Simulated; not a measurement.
# O2Ni2, r2SCAN0: a self-consistent calculation at fixed positions

Program: an electronic-structure code (development build), plane waves with its own PAW datasets. The cell is strained, with displaced atoms. It was generated, and needn't be a real material.

## Input

Lengths are in Å, energies in eV and positions fractional. Keys for the starting density, mixing and convergence are left out.

```yaml
crystal:
  lattice:
    - [-2.029214, 4.031317, 2.001141]
    - [1.983122, -0.016122, 1.987293]
    - [1.999511, 2.017063, -0.032512]
  atoms:
    - { symbol: O, position: [0.254528, 0.743621, 0.499519] }
    - { symbol: O, position: [0.772154, 0.244498, 0.508184] }
    - { symbol: Ni, position: [0.992177, 0.980718, 0.02303], spin: 2.0 }
    - { symbol: Ni, position: [0.504897, 0.481195, 0.01568], spin: -2.0 }
kpoints:
  mp_grid: { grid: [4, 7, 8], shift: [0, 0, 0] }
magnetization:
  spin_polarized: true
scf:
  occupations: { method: fermi_dirac }
hamiltonian:
  pseudopotentials: { kind: paw }
  xc: r2scan0
basis:
  ecutwfc: 500
```

## Result

- Free energy: -12822.9304 eV per cell, -3205.7326 eV per atom (its zero depends on the PAW datasets)
- Energy extrapolated to zero smearing: -12822.9304 eV per cell
- Valence electrons: 48
- k-points at the start of the run: 114
- Spin: collinear
- Total spin moment of the cell: about 0.0 μB

Electrons near each atom are the smooth valence density's integral over a sphere (radii in Å: O 0.95, Ni 1.38). The spheres may overlap, only waves up to 11 Å⁻¹ are summed, and the values aren't ionic charges. The spin moments are the program's own, from other spheres that don't overlap.

| Atom | Electrons | Spin moment, μB |
|---|---|---|
| O 1 | 5.90 | -0.02 |
| O 2 | 5.94 | 0.01 |
| Ni 3 | 18.23 | 1.67 |
| Ni 4 | 17.90 | -1.69 |

Long-wave Fourier components of the smooth valence density, as its integral over the cell times exp(-iG·r), in electrons:

| h k l | d, Å | Re | Im |
|---|---|---|---|
| 1 0 0 | 4.658 | 0.59 | 1.19 |
| 1 0 1 | 2.444 | -0.58 | 0.47 |
| 0 1 0 | 2.417 | -0.01 | 0.03 |
| 0 1 1 | 2.400 | 0.24 | -0.51 |
| 0 0 1 | 2.343 | 16.0 | -2.69 |
| 2 0 0 | 2.329 | 16.2 | 1.67 |
| 1 -1 0 | 2.318 | 16.0 | -1.69 |
| 1 1 1 | 2.293 | 16.1 | 0.69 |
| 2 0 1 | 2.020 | 27.1 | -3.35 |
| 1 1 0 | 2.007 | 27.0 | 2.43 |
| 1 -1 -1 | 2.002 | 27.1 | -0.35 |
| 1 0 -1 | 1.860 | -0.31 | 1.25 |
| 2 -1 0 | 1.847 | -0.42 | 1.65 |
| 2 1 1 | 1.829 | -0.77 | 1.25 |

This state isn't known to be the ground state.
